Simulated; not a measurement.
# Al4O8H4, PBE: a self-consistent calculation at fixed positions

Program: an electronic-structure code (development build), plane waves with its own PAW datasets. The cell is strained, with displaced atoms. It was generated, and needn't be a real material.

## Input

Lengths are in Å, energies in eV and positions fractional. Keys for the starting density, mixing and convergence are left out.

```yaml
crystal:
  lattice:
    - [4.361294, -0.027739, 0.007322]
    - [-0.059836, 9.276114, 0.027967]
    - [0.004767, 0.008442, 2.860281]
  atoms:
    - { symbol: Al, position: [0.050502, 0.855086, 0.252737] }
    - { symbol: Al, position: [0.940197, 0.13943, 0.757227] }
    - { symbol: Al, position: [0.549384, 0.651742, 0.750623] }
    - { symbol: Al, position: [0.457714, 0.357137, 0.251193] }
    - { symbol: O, position: [0.715114, 0.198297, 0.261983] }
    - { symbol: O, position: [0.282333, 0.800143, 0.748336] }
    - { symbol: O, position: [0.195547, 0.302939, 0.765808] }
    - { symbol: O, position: [0.787858, 0.701562, 0.26761] }
    - { symbol: O, position: [0.185519, 0.054526, 0.249969] }
    - { symbol: O, position: [0.790254, 0.947957, 0.739687] }
    - { symbol: O, position: [0.702155, 0.444122, 0.751183] }
    - { symbol: O, position: [0.300407, 0.551913, 0.255895] }
    - { symbol: H, position: [0.38349, 0.108474, 0.258957] }
    - { symbol: H, position: [0.625475, 0.891116, 0.758309] }
    - { symbol: H, position: [0.881386, 0.378047, 0.748224] }
    - { symbol: H, position: [0.125814, 0.613867, 0.257105] }
kpoints:
  mp_grid: { grid: [4, 2, 6], shift: [0.0, 0.5, 0.5] }
magnetization:
  spin_polarized: false
scf:
  occupations: { method: fermi_dirac }
  lower_state_search: "off"
hamiltonian:
  pseudopotentials: { kind: paw }
  xc: pbe
basis:
  ecutwfc: 420
```

## Result

- Free energy: -6767.9823 eV per cell, -422.9989 eV per atom (its zero depends on the PAW datasets)
- Energy extrapolated to zero smearing: -6767.9823 eV per cell
- Valence electrons: 64
- k-points at the start of the run: 24
- Spin: not polarised

Electrons near each atom are the smooth valence density's integral over a sphere (radii in Å: Al 1.40, O 0.95, H 0.66). The spheres may overlap, only waves up to 11 Å⁻¹ are summed, and the values aren't ionic charges.

| Atom | Electrons |
|---|---|
| Al 1 | 4.03 |
| Al 2 | 4.17 |
| Al 3 | 3.93 |
| Al 4 | 3.79 |
| O 5 | 5.92 |
| O 6 | 5.93 |
| O 7 | 5.88 |
| O 8 | 5.93 |
| O 9 | 6.01 |
| O 10 | 6.09 |
| O 11 | 5.99 |
| O 12 | 6.01 |
| H 13 | 1.01 |
| H 14 | 1.32 |
| H 15 | 1.01 |
| H 16 | 1.09 |

Long-wave Fourier components of the smooth valence density, as its integral over the cell times exp(-iG·r), in electrons:

| h k l | d, Å | Re | Im |
|---|---|---|---|
| 0 1 0 | 9.275 | 0.19 | -0.09 |
| 0 2 0 | 4.638 | -1.53 | 0.29 |
| 1 0 0 | 4.361 | 0.98 | 0.55 |
| 1 -1 0 | 3.966 | 5.05 | 1.18 |
| 1 1 0 | 3.927 | 5.77 | -0.17 |
| 1 -2 0 | 3.197 | 0.53 | -0.05 |
| 1 2 0 | 3.157 | -1.44 | -0.14 |
| 0 3 0 | 3.092 | 0.23 | -0.81 |
| 0 0 1 | 2.860 | -0.88 | 0.02 |
| 0 1 1 | 2.738 | -0.20 | -0.81 |
| 0 1 -1 | 2.729 | -0.27 | -0.70 |
| 1 -3 0 | 2.538 | 5.83 | 0.69 |
| 1 3 0 | 2.507 | 5.86 | 0.01 |
| 0 2 1 | 2.441 | -20.1 | 0.63 |

This state isn't known to be the ground state.
